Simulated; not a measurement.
# Cu2W2O8, LDA: a self-consistent calculation at fixed positions

Program: an electronic-structure code (development build), plane waves with its own PAW datasets. The cell matches entry 2101692 of the Crystallography Open Database, at 0.988 times its volume per atom.

## Input

Lengths are in Å, energies in eV and positions fractional. Keys for the starting density, mixing and convergence are left out.

```yaml
crystal:
  lattice:
    - [4.69129955, 0.0, 0.0]
    - [-0.73023231, 5.7765622, 0.0]
    - [-0.2129425, 0.11404681, 4.86001392]
  atoms:
    - { symbol: Cu, position: [0.5065, 0.6608, 0.2555] }
    - { symbol: Cu, position: [0.4935, 0.3392, 0.7445] }
    - { symbol: W, position: [0.9775, 0.1729, 0.2447] }
    - { symbol: W, position: [0.0225, 0.8271, 0.7553] }
    - { symbol: O, position: [0.2635, 0.3802, 0.4015] }
    - { symbol: O, position: [0.7365, 0.6198, 0.5985] }
    - { symbol: O, position: [0.2175, 0.909, 0.4465] }
    - { symbol: O, position: [0.7825, 0.091, 0.5535] }
    - { symbol: O, position: [0.7527, 0.3567, 0.0745] }
    - { symbol: O, position: [0.2473, 0.6433, 0.9255] }
    - { symbol: O, position: [0.7845, 0.8778, 0.0729] }
    - { symbol: O, position: [0.2155, 0.1222, 0.9271] }
kpoints:
  mp_grid: { grid: [4, 3, 4], shift: [0.0, 0.5, 0.5] }
magnetization:
  spin_polarized: false
scf:
  occupations: { method: methfessel_paxton, width: 0.0103 }
  lower_state_search: "off"
hamiltonian:
  pseudopotentials: { kind: paw }
  xc: lda
basis:
  ecutwfc: 420
```

## Result

- Free energy: -37812.1391 eV per cell, -3151.0116 eV per atom (its zero depends on the PAW datasets)
- Energy extrapolated to zero smearing: -37812.1391 eV per cell
- Valence electrons: 114
- k-points at the start of the run: 24
- Spin: not polarised

Electrons near each atom are the smooth valence density's integral over a sphere (radii in Å: Cu 1.40, W 1.40, O 0.95). The spheres may overlap, only waves up to 11 Å⁻¹ are summed, and the values aren't ionic charges.

| Atom | Electrons |
|---|---|
| Cu 1 | 18.92 |
| Cu 2 | 18.92 |
| W 3 | 13.77 |
| W 4 | 13.77 |
| O 5 | 5.73 |
| O 6 | 5.73 |
| O 7 | 5.74 |
| O 8 | 5.74 |
| O 9 | 5.75 |
| O 10 | 5.75 |
| O 11 | 5.75 |
| O 12 | 5.75 |

Long-wave Fourier components of the smooth valence density, as its integral over the cell times exp(-iG·r), in electrons:

| h k l | d, Å | Re | Im |
|---|---|---|---|
| 0 1 0 | 5.775 | -5.62 | 0.00 |
| 0 0 1 | 4.860 | -0.17 | 0.00 |
| 1 0 0 | 4.650 | -9.49 | 0.00 |
| 1 -1 0 | 3.864 | 28.1 | 0.00 |
| 0 1 1 | 3.762 | 8.20 | 0.00 |
| 0 1 -1 | 3.676 | -8.79 | 0.00 |
| 1 0 -1 | 3.430 | -1.01 | 0.00 |
| 1 1 0 | 3.420 | 27.7 | 0.00 |
| 1 0 1 | 3.294 | 5.63 | 0.00 |
| 1 -1 -1 | 3.100 | -40.8 | 0.00 |
| 1 -1 1 | 2.954 | 34.8 | 0.00 |
| 0 2 0 | 2.888 | -17.6 | 0.00 |
| 1 1 -1 | 2.818 | 32.7 | 0.00 |
| 1 1 1 | 2.776 | -31.8 | 0.00 |

This state isn't known to be the ground state.
